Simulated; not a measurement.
# Br6Y2, r2SCAN: a self-consistent calculation at fixed positions

Program: an electronic-structure code (development build), plane waves with its own PAW datasets. The cell is a crystal's, with a point defect. It was generated, and needn't be a real material.

## Input

Lengths are in Å, energies in eV and positions fractional. Keys for the starting density, mixing and convergence are left out.

```yaml
crystal:
  lattice:
    - [4.038886, 7.243464, -0.09653]
    - [-3.989227, 7.214793, 0.004796]
    - [-0.056659, -0.029616, 4.49669]
  atoms:
    - { symbol: Br, position: [0.64823, 0.706615, 0.176794] }
    - { symbol: "Y", position: [0.35695, 0.303155, 0.723349] }
    - { symbol: Br, position: [0.315962, 0.056475, 0.232471] }
    - { symbol: Br, position: [0.916731, 0.382417, 0.767975] }
    - { symbol: Br, position: [0.635375, 0.312629, 0.243597] }
    - { symbol: Br, position: [0.689327, 0.92585, 0.767157] }
    - { symbol: "Y", position: [0.070155, 0.602676, 0.280237] }
    - { symbol: Br, position: [0.393709, 0.721519, 0.739481] }
kpoints:
  mp_grid: { grid: [3, 3, 4], shift: [0.5, 0.0, 0.0] }
magnetization:
  spin_polarized: false
scf:
  occupations: { method: fermi_dirac, width: 0.0243 }
  lower_state_search: "off"
hamiltonian:
  pseudopotentials: { kind: paw }
  xc: r2scan
basis:
  ecutwfc: 500
```

## Result

- Free energy: -24480.9562 eV per cell, -3060.1195 eV per atom (its zero depends on the PAW datasets)
- Energy extrapolated to zero smearing: -24480.9496 eV per cell
- Valence electrons: 64
- k-points at the start of the run: 19
- Spin: not polarised

Electrons near each atom are the smooth valence density's integral over a sphere (radii in Å: Br 1.40, Y 1.40). The spheres may overlap, only waves up to 11 Å⁻¹ are summed, and the values aren't ionic charges.

| Atom | Electrons |
|---|---|
| Br 1 | 6.01 |
| Y 2 | 8.66 |
| Br 3 | 6.01 |
| Br 4 | 5.96 |
| Br 5 | 5.99 |
| Br 6 | 6.07 |
| Y 7 | 8.60 |
| Br 8 | 5.98 |

Long-wave Fourier components of the smooth valence density, as the integral over the cell of the density times exp(-iG·r), in electrons:

| h k l | d, Å | Re | Im |
|---|---|---|---|
| 1 1 0 | 7.229 | -13.1 | 2.79 |
| 1 0 0 | 7.037 | -9.21 | -2.28 |
| 0 1 0 | 6.997 | -8.63 | -0.63 |
| 0 0 1 | 4.495 | 0.82 | 0.73 |
| 2 1 0 | 4.144 | 0.22 | 3.80 |
| 1 2 0 | 4.119 | 1.74 | -4.14 |
| 1 -1 0 | 4.013 | -4.17 | -1.05 |
| 1 1 -1 | 3.840 | -0.31 | -3.21 |
| 1 0 -1 | 3.838 | -2.72 | 7.61 |
| 0 1 1 | 3.809 | 6.20 | 2.91 |
| 1 1 1 | 3.796 | -1.15 | -3.98 |
| 0 1 -1 | 3.755 | -3.46 | -0.34 |
| 1 0 1 | 3.741 | 0.18 | -0.91 |
| 2 2 0 | 3.614 | -6.09 | -6.45 |

This state isn't known to be the ground state.
